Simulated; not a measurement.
# YCl6LiTl2, PBE: a self-consistent calculation at fixed positions

Program: an electronic-structure code (development build), plane waves with its own PAW datasets. The cell is disordered. It was generated, and needn't be a real material.

## Input

Lengths are in Å, energies in eV and positions fractional. Keys for the starting density, mixing and convergence are left out.

```yaml
crystal:
  lattice:
    - [5.900633, 0.331853, -1.531168]
    - [-0.200346, 6.965281, -0.370153]
    - [-0.832008, 1.391165, 6.571156]
  atoms:
    - { symbol: "Y", position: [0.22744, 0.599755, 0.500748] }
    - { symbol: Cl, position: [0.692867, 0.783534, 0.432941] }
    - { symbol: Cl, position: [0.449078, 0.125098, 0.205451] }
    - { symbol: Cl, position: [0.982526, 0.506729, 0.907508] }
    - { symbol: Cl, position: [0.25501, 0.124434, 0.50553] }
    - { symbol: Cl, position: [0.622942, 0.858609, 0.785117] }
    - { symbol: Cl, position: [0.792256, 0.29766, 0.566992] }
    - { symbol: Li, position: [0.882709, 0.021185, 0.15265] }
    - { symbol: Tl, position: [0.590822, 0.523483, 0.105919] }
    - { symbol: Tl, position: [0.177265, 0.892894, 0.881848] }
kpoints:
  mp_grid: { grid: [3, 3, 3], shift: [0.0, 0.5, 0.0] }
magnetization:
  spin_polarized: false
scf:
  occupations: { method: fermi_dirac, width: 0.031 }
  lower_state_search: "off"
hamiltonian:
  pseudopotentials: { kind: paw }
  xc: pbe
basis:
  ecutwfc: 420
```

## Result

- Free energy: -33424.2593 eV per cell, -3342.4259 eV per atom (its zero depends on the PAW datasets)
- Energy extrapolated to zero smearing: -33424.2582 eV per cell
- Valence electrons: 82
- k-points at the start of the run: 14
- Spin: not polarised

Electrons near each atom are the smooth valence density's integral over a sphere (radii in Å: Y 1.40, Cl 1.28, Li 1.40, Tl 1.40). The spheres may overlap, only waves up to 11 Å⁻¹ are summed, and the values aren't ionic charges.

| Atom | Electrons |
|---|---|
| Y 1 | 8.44 |
| Cl 2 | 6.15 |
| Cl 3 | 6.19 |
| Cl 4 | 6.13 |
| Cl 5 | 6.15 |
| Cl 6 | 6.20 |
| Cl 7 | 6.11 |
| Li 8 | 2.26 |
| Tl 9 | 11.17 |
| Tl 10 | 11.17 |

Long-wave Fourier components of the smooth valence density, as its integral over the cell times exp(-iG·r), in electrons:

| h k l | d, Å | Re | Im |
|---|---|---|---|
| 0 1 0 | 6.855 | -1.03 | 9.78 |
| 0 0 1 | 6.230 | 0.56 | 2.38 |
| 1 0 0 | 5.686 | -5.98 | -2.03 |
| 1 0 -1 | 5.253 | -5.84 | -10.0 |
| 0 1 1 | 5.098 | -8.17 | 10.3 |
| 1 1 0 | 4.616 | 0.95 | -8.69 |
| 1 -1 -1 | 4.294 | 5.77 | -1.53 |
| 0 1 -1 | 4.240 | 5.82 | -0.02 |
| 1 -1 0 | 4.171 | -1.15 | -7.54 |
| 1 1 -1 | 4.055 | 3.14 | -6.28 |
| 1 0 1 | 3.600 | 3.63 | 12.1 |
| 1 1 1 | 3.438 | 9.19 | -5.07 |
| 0 2 0 | 3.427 | 8.81 | -1.36 |
| 1 0 -2 | 3.278 | -3.15 | -16.7 |

This state isn't known to be the ground state.
